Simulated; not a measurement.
# Yb4Cd2Sb3Te, PBE: a self-consistent calculation at fixed positions

Program: an electronic-structure code (development build), plane waves with its own PAW datasets. The cell is a crystal's, with a point defect. It was generated, and needn't be a real material.

## Input

Lengths are in Å, energies in eV and positions fractional. Keys for the starting density, mixing and convergence are left out.

```yaml
crystal:
  lattice:
    - [4.668587, -0.007568, -0.1384]
    - [2.348565, -8.595118, 0.308444]
    - [0.215103, 0.311256, -6.94644]
  atoms:
    - { symbol: Yb, position: [0.241572, 0.388289, 0.478147] }
    - { symbol: Yb, position: [0.661549, 0.604816, 0.973924] }
    - { symbol: Yb, position: [0.481428, 0.056554, 0.761221] }
    - { symbol: Yb, position: [0.489917, 0.958439, 0.256792] }
    - { symbol: Cd, position: [0.092898, 0.816438, 0.621032] }
    - { symbol: Cd, position: [0.918147, 0.18041, 0.100596] }
    - { symbol: Sb, position: [0.125294, 0.848093, 0.988594] }
    - { symbol: Sb, position: [0.980087, 0.145333, 0.507024] }
    - { symbol: Te, position: [0.303076, 0.378497, 0.933793] }
    - { symbol: Sb, position: [0.662159, 0.632243, 0.496852] }
kpoints:
  mp_grid: { grid: [4, 2, 3], shift: [0.5, 0.0, 0.5] }
magnetization:
  spin_polarized: false
scf:
  occupations: { method: fermi_dirac }
  lower_state_search: "off"
hamiltonian:
  pseudopotentials: { kind: paw }
  xc: pbe
basis:
  ecutwfc: 420
```

## Result

- Free energy: -98128.0231 eV per cell, -9812.8023 eV per atom (its zero depends on the PAW datasets)
- Energy extrapolated to zero smearing: -98127.8817 eV per cell
- Valence electrons: 197
- k-points at the start of the run: 12
- Spin: not polarised

Electrons near each atom are the smooth valence density's integral over a sphere (radii in Å: Yb 1.40, Cd 1.40, Sb 1.40, Te 1.40). The spheres may overlap, only waves up to 11 Å⁻¹ are summed, and the values aren't ionic charges.

| Atom | Electrons |
|---|---|
| Yb 1 | 22.08 |
| Yb 2 | 22.07 |
| Yb 3 | 22.13 |
| Yb 4 | 22.12 |
| Cd 5 | 18.89 |
| Cd 6 | 18.77 |
| Sb 7 | 13.38 |
| Sb 8 | 13.34 |
| Te 9 | 14.23 |
| Sb 10 | 13.19 |

Long-wave Fourier components of the smooth valence density, as its integral over the cell times exp(-iG·r), in electrons:

| h k l | d, Å | Re | Im |
|---|---|---|---|
| 0 1 0 | 8.566 | 20.0 | -2.26 |
| 0 0 1 | 6.917 | 1.65 | 9.42 |
| 0 1 -1 | 5.631 | 8.08 | 6.95 |
| 0 1 1 | 5.162 | -7.75 | -0.19 |
| 1 1 0 | 4.507 | -14.9 | -13.9 |
| 1 0 0 | 4.490 | -11.0 | -16.1 |
| 0 2 0 | 4.283 | 11.2 | -2.66 |
| 1 0 1 | 3.915 | 0.64 | 17.4 |
| 1 1 1 | 3.839 | -8.07 | -13.5 |
| 0 2 -1 | 3.795 | -4.88 | -10.6 |
| 1 1 -1 | 3.716 | 32.8 | -17.0 |
| 1 0 -1 | 3.633 | -21.2 | 19.3 |
| 1 2 0 | 3.624 | 17.8 | 10.9 |
| 1 -1 0 | 3.598 | 13.5 | 5.29 |

This state isn't known to be the ground state.
